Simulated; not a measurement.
# K3Hg2F7, PBE: a self-consistent calculation at fixed positions

Program: an electronic-structure code (development build), plane waves with its own PAW datasets. The cell is a known structure type with other elements put in, then strained and with its atoms displaced. It was generated, and needn't be a real material.

## Input

Lengths are in Å, energies in eV and positions fractional. Keys for the starting density, mixing and convergence are left out.

```yaml
crystal:
  lattice:
    - [0.023873, 4.20132, 0.017878]
    - [4.296234, 0.023873, -0.002226]
    - [2.165858, 2.065983, -11.071025]
  atoms:
    - { symbol: K, position: [0.304309, 0.30636, 0.366925] }
    - { symbol: K, position: [0.680316, 0.684556, 0.626112] }
    - { symbol: K, position: [0.508904, 0.494406, 0.001798] }
    - { symbol: Hg, position: [0.10799, 0.091835, 0.809054] }
    - { symbol: Hg, position: [0.90581, 0.899788, 0.187232] }
    - { symbol: F, position: [0.201412, 0.185626, 0.624841] }
    - { symbol: F, position: [0.814404, 0.826222, 0.378045] }
    - { symbol: F, position: [0.103423, 0.608462, 0.808239] }
    - { symbol: F, position: [0.601961, 0.093028, 0.803973] }
    - { symbol: F, position: [0.91195, 0.411579, 0.189401] }
    - { symbol: F, position: [0.405844, 0.903478, 0.193502] }
    - { symbol: F, position: [0.002033, 0.999939, 0.001049] }
kpoints:
  mp_grid: { grid: [4, 4, 2], shift: [0.5, 0.0, 0.5] }
magnetization:
  spin_polarized: false
scf:
  occupations: { method: fermi_dirac }
  lower_state_search: "off"
hamiltonian:
  pseudopotentials: { kind: paw }
  xc: pbe
basis:
  ecutwfc: 420
```

## Result

- Free energy: -37901.4479 eV per cell, -3158.4540 eV per atom (its zero depends on the PAW datasets)
- Energy extrapolated to zero smearing: -37901.4476 eV per cell
- Valence electrons: 116
- k-points at the start of the run: 16
- Spin: not polarised

Electrons near each atom are the smooth valence density's integral over a sphere (radii in Å: K 1.40, Hg 1.40, F 0.96). The spheres may overlap, only waves up to 11 Å⁻¹ are summed, and the values aren't ionic charges.

| Atom | Electrons |
|---|---|
| K 1 | 7.81 |
| K 2 | 7.81 |
| K 3 | 7.80 |
| Hg 4 | 18.95 |
| Hg 5 | 18.94 |
| F 6 | 6.72 |
| F 7 | 6.70 |
| F 8 | 6.74 |
| F 9 | 6.75 |
| F 10 | 6.74 |
| F 11 | 6.76 |
| F 12 | 6.75 |

Long-wave Fourier components of the smooth valence density, as its integral over the cell times exp(-iG·r), in electrons:

| h k l | d, Å | Re | Im |
|---|---|---|---|
| 0 0 1 | 11.079 | 17.9 | -0.06 |
| 0 0 2 | 5.539 | -31.3 | -1.16 |
| 0 1 1 | 4.218 | 24.0 | 1.07 |
| 0 1 0 | 4.217 | 26.0 | 0.85 |
| 1 0 0 | 4.134 | 24.2 | -1.48 |
| 1 0 1 | 4.121 | 25.9 | -1.45 |
| 0 1 2 | 3.715 | -6.21 | 0.78 |
| 0 1 -1 | 3.712 | -6.61 | -0.14 |
| 0 0 3 | 3.693 | -18.2 | -1.35 |
| 1 0 -1 | 3.665 | -6.47 | 1.40 |
| 1 0 2 | 3.638 | -4.41 | 2.26 |
| 0 1 3 | 3.086 | -23.2 | -4.02 |
| 0 1 -2 | 3.083 | -23.9 | -1.16 |
| 1 0 -2 | 3.062 | -23.4 | 1.71 |

This state isn't known to be the ground state.
